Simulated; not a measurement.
# Na2Cr2Se4, PBE with spin-orbit coupling: a self-consistent calculation at fixed positions

Program: an electronic-structure code (development build), plane waves with its own PAW datasets. The cell is strained, with displaced atoms. It was generated, and needn't be a real material.

## Input

Lengths are in Å, energies in eV and positions fractional. Keys for the starting density, mixing and convergence are left out.

```yaml
crystal:
  lattice:
    - [5.540013, 3.181728, -0.021768]
    - [-1.87027, 3.222602, 0.011789]
    - [1.816108, 1.067726, 6.74718]
  atoms:
    - { symbol: Na, position: [0.993338, 0.497715, 0.480337] }
    - { symbol: Na, position: [0.487968, 0.008707, 0.483687] }
    - { symbol: Cr, position: [0.006707, 0.945368, 0.005089] }
    - { symbol: Cr, position: [0.493916, 0.47673, 0.007872] }
    - { symbol: Se, position: [0.232554, 0.479795, 0.797433] }
    - { symbol: Se, position: [0.704178, 0.967509, 0.797519] }
    - { symbol: Se, position: [0.258477, 0.979813, 0.22064] }
    - { symbol: Se, position: [0.726457, 0.506166, 0.201802] }
kpoints:
  mp_grid: { grid: [3, 5, 3], shift: [0.5, 0.5, 0.5] }
magnetization:
  noncollinear: true
  spin_orbit: true
scf:
  occupations: { method: fermi_dirac }
hamiltonian:
  pseudopotentials: { kind: paw_fr }
  xc: pbe
basis:
  ecutwfc: 420
```

## Result

- Free energy: -31608.9770 eV per cell, -3951.1221 eV per atom (its zero depends on the PAW datasets)
- Energy extrapolated to zero smearing: -31608.7640 eV per cell
- Valence electrons: 110
- k-points at the start of the run: 23
- Spin: spinor wavefunctions, with every site's spin moment under 0.01 μB

Electrons near each atom are the smooth valence density's integral over a sphere (radii in Å: Na 1.40, Cr 1.40, Se 1.40). The spheres may overlap, only waves up to 11 Å⁻¹ are summed, and the values aren't ionic charges.

| Atom | Electrons |
|---|---|
| Na 1 | 8.30 |
| Na 2 | 8.37 |
| Cr 3 | 13.18 |
| Cr 4 | 13.48 |
| Se 5 | 15.09 |
| Se 6 | 15.06 |
| Se 7 | 15.12 |
| Se 8 | 15.17 |

Long-wave Fourier components of the smooth valence density, as the integral over the cell of the density times exp(-iG·r), in electrons:

| h k l | d, Å | Re | Im |
|---|---|---|---|
| 0 0 1 | 6.754 | 24.8 | -3.27 |
| 1 0 0 | 6.105 | -5.41 | -1.92 |
| 1 0 1 | 5.387 | -1.60 | 1.15 |
| 1 0 -1 | 3.982 | -1.20 | 0.31 |
| 0 1 0 | 3.726 | -0.76 | 4.53 |
| 1 0 2 | 3.412 | 6.23 | 1.41 |
| 0 0 2 | 3.377 | -6.51 | 3.78 |
| 0 1 1 | 3.271 | -0.89 | 2.97 |
| 0 1 -1 | 3.254 | -2.90 | 3.06 |
| 1 -1 0 | 3.189 | 4.49 | -5.51 |
| 1 1 0 | 3.172 | -0.67 | 2.57 |
| 2 0 1 | 3.152 | 1.07 | -5.50 |
| 1 -1 1 | 3.065 | -11.0 | -2.28 |
| 1 1 1 | 3.064 | -10.9 | -2.88 |

A later search on this cell and these settings reached a state 301 meV per atom lower, so the state above isn't the ground state.
